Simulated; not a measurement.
# Sb2Ni2Tb2, a composed functional: a self-consistent calculation at fixed positions

Program: an electronic-structure code (development build), plane waves with its own PAW datasets. The cell is strained, with displaced atoms. It was generated, and needn't be a real material.

## Input

Lengths are in Å, energies in eV and positions fractional. Keys for the starting density, mixing and convergence are left out.

```yaml
crystal:
  lattice:
    - [-3.291519, 6.290884, 3.182036]
    - [3.224976, -0.007767, 3.131027]
    - [3.224102, 3.11518, -0.006893]
  atoms:
    - { symbol: Sb, position: [0.990947, 0.954737, 0.014302] }
    - { symbol: Sb, position: [0.485252, 0.527646, 0.972354] }
    - { symbol: Ni, position: [0.1396, 0.394079, 0.259815] }
    - { symbol: Ni, position: [0.615888, 0.898175, 0.192446] }
    - { symbol: Tb, position: [0.269346, 0.758646, 0.476034] }
    - { symbol: Tb, position: [0.741345, 0.267445, 0.479277] }
kpoints:
  mp_grid: { grid: [3, 5, 5], shift: [0.0, 0.0, 0.0] }
magnetization:
  spin_polarized: false
scf:
  occupations: { method: gaussian, width: 0.033 }
  lower_state_search: "off"
hamiltonian:
  pseudopotentials: { kind: paw }
  xc: { exchange: { pbe: 0.64, b88: 0.36 }, correlation: pbe }
basis:
  ecutwfc: 420
```

## Result

- Free energy: -44571.5303 eV per cell, -7428.5884 eV per atom (its zero depends on the PAW datasets)
- Energy extrapolated to zero smearing: -44571.5255 eV per cell
- Valence electrons: 104
- k-points at the start of the run: 38
- Spin: not polarised

Electrons near each atom are the smooth valence density's integral over a sphere (radii in Å: Sb 1.40, Ni 1.38, Tb 1.40). The spheres may overlap, only waves up to 11 Å⁻¹ are summed, and the values aren't ionic charges.

| Atom | Electrons |
|---|---|
| Sb 1 | 13.22 |
| Sb 2 | 13.35 |
| Ni 3 | 17.75 |
| Ni 4 | 17.80 |
| Tb 5 | 17.08 |
| Tb 6 | 17.00 |

Long-wave Fourier components of the smooth valence density, as its integral over the cell times exp(-iG·r), in electrons:

| h k l | d, Å | Re | Im |
|---|---|---|---|
| 1 0 0 | 7.392 | -4.81 | -2.16 |
| 0 1 1 | 3.865 | 5.01 | 6.42 |
| 0 1 0 | 3.791 | -0.78 | 4.58 |
| 1 0 1 | 3.777 | -4.27 | 2.29 |
| 2 0 0 | 3.696 | -6.81 | -24.6 |
| 1 -1 0 | 3.656 | -9.85 | 28.5 |
| 0 0 1 | 3.655 | -1.60 | -31.6 |
| 1 1 1 | 3.645 | -6.33 | 31.4 |
| 1 -1 -1 | 3.241 | 15.1 | -1.69 |
| 1 1 0 | 3.147 | 14.3 | 3.74 |
| 2 0 1 | 3.132 | 15.6 | 2.18 |
| 1 0 -1 | 2.933 | 0.01 | 4.62 |
| 2 -1 0 | 2.928 | 8.44 | -7.25 |
| 2 1 1 | 2.885 | 9.21 | -5.65 |

This state isn't known to be the ground state.
